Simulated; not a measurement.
# Pd2Ba2, r2SCAN: a self-consistent calculation at fixed positions

Program: an electronic-structure code (development build), plane waves with its own PAW datasets. The cell is a known structure type with other elements put in, at an estimated volume. It was generated, and needn't be a real material.

## Input

Lengths are in Å, energies in eV and positions fractional. Keys for the starting density, mixing and convergence are left out.

```yaml
crystal:
  lattice:
    - [2.496189, 4.323525, 0.0]
    - [-2.496189, 4.323525, 0.0]
    - [0.0, 0.0, 5.350739]
  atoms:
    - { symbol: Pd, position: [0.0, 0.0, 0.0] }
    - { symbol: Pd, position: [0.0, 0.0, 0.5] }
    - { symbol: Ba, position: [0.3333, 0.3334, 0.25] }
    - { symbol: Ba, position: [0.6666, 0.6667, 0.75] }
kpoints:
  mp_grid: { grid: [4, 4, 4], shift: [0.0, 0.0, 0.5] }
magnetization:
  spin_polarized: false
scf:
  occupations: { method: gaussian, width: 0.2787 }
  lower_state_search: "off"
hamiltonian:
  pseudopotentials: { kind: paw }
  xc: r2scan
basis:
  ecutwfc: 500
```

## Result

- Free energy: -25902.7153 eV per cell, -6475.6788 eV per atom (its zero depends on the PAW datasets)
- Energy extrapolated to zero smearing: -25902.6826 eV per cell
- Valence electrons: 56
- k-points at the start of the run: 14
- Spin: not polarised

Electrons near each atom are the smooth valence density's integral over a sphere (radii in Å: Pd 1.40, Ba 1.40). The spheres may overlap, only waves up to 11 Å⁻¹ are summed, and the values aren't ionic charges.

| Atom | Electrons |
|---|---|
| Pd 1 | 17.38 |
| Pd 2 | 17.38 |
| Ba 3 | 7.42 |
| Ba 4 | 7.42 |

Long-wave Fourier components of the smooth valence density, as the integral over the cell of the density times exp(-iG·r), in electrons:

| h k l | d, Å | Re | Im |
|---|---|---|---|
| 0 1 0 | 4.324 | 23.6 | 0.00 |
| 1 0 0 | 4.324 | 23.6 | 0.00 |
| 1 1 0 | 4.324 | 23.6 | 0.00 |
| 0 1 1 | 3.363 | -7.16 | 0.00 |
| 0 1 -1 | 3.363 | 7.16 | 0.00 |
| 1 0 1 | 3.363 | -7.16 | 0.00 |
| 1 0 -1 | 3.363 | 7.16 | 0.00 |
| 1 1 1 | 3.363 | 7.16 | 0.00 |
| 1 1 -1 | 3.363 | -7.16 | 0.00 |
| 0 0 2 | 2.675 | 15.6 | 0.00 |
| 1 -1 0 | 2.496 | 24.1 | 0.00 |
| 1 2 0 | 2.496 | 24.1 | 0.00 |
| 2 1 0 | 2.496 | 24.1 | 0.00 |
| 0 1 2 | 2.275 | 19.4 | 0.00 |

This state isn't known to be the ground state.
